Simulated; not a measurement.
# LaP, a composed functional: a self-consistent calculation at fixed positions

Program: an electronic-structure code (development build), plane waves with its own PAW datasets. The cell is a known structure type with other elements put in, at an estimated volume. It was generated, and needn't be a real material.

## Input

Lengths are in Å, energies in eV and positions fractional. Keys for the starting density, mixing and convergence are left out.

```yaml
crystal:
  lattice:
    - [0.0, 2.906966, 2.906966]
    - [2.906966, 0.0, 2.906966]
    - [2.906966, 2.906966, 0.0]
  atoms:
    - { symbol: La, position: [0.0, 0.0, 0.0] }
    - { symbol: P, position: [0.5, 0.5, 0.5] }
kpoints:
  mp_grid: { grid: [5, 5, 5], shift: [0.0, 0.0, 0.0] }
magnetization:
  spin_polarized: false
scf:
  occupations: { method: fermi_dirac }
  lower_state_search: "off"
hamiltonian:
  pseudopotentials: { kind: paw }
  xc: { exchange: rpbe, correlation: lyp }
basis:
  ecutwfc: 420
```

## Result

- Free energy: -7016.9133 eV per cell, -3508.4567 eV per atom (its zero depends on the PAW datasets)
- Energy extrapolated to zero smearing: -7016.9021 eV per cell
- Valence electrons: 16
- k-points at the start of the run: 10
- Spin: not polarised

Electrons near each atom are the smooth valence density's integral over a sphere (radii in Å: La 1.40, P 1.39). The spheres may overlap, only waves up to 11 Å⁻¹ are summed, and the values aren't ionic charges.

| Atom | Electrons |
|---|---|
| La 1 | 8.30 |
| P 2 | 4.73 |

Long-wave Fourier components of the smooth valence density, as its integral over the cell times exp(-iG·r), in electrons:

| h k l | d, Å | Re | Im |
|---|---|---|---|
| 0 0 1 | 3.357 | 2.44 | 0.00 |
| 0 1 0 | 3.357 | 2.44 | 0.00 |
| 1 0 0 | 3.357 | 2.44 | 0.00 |
| 1 1 1 | 3.357 | 2.44 | 0.00 |
| 0 1 1 | 2.907 | 5.61 | 0.00 |
| 1 0 1 | 2.907 | 5.61 | 0.00 |
| 1 1 0 | 2.907 | 5.61 | 0.00 |
| 0 1 -1 | 2.055 | 1.95 | 0.00 |
| 1 0 -1 | 2.055 | 1.95 | 0.00 |
| 1 1 2 | 2.055 | 1.95 | 0.00 |
| 1 2 1 | 2.055 | 1.95 | 0.00 |
| 1 -1 0 | 2.055 | 1.95 | 0.00 |
| 2 1 1 | 2.055 | 1.95 | 0.00 |
| 0 1 2 | 1.753 | 0.80 | 0.00 |

This state isn't known to be the ground state.
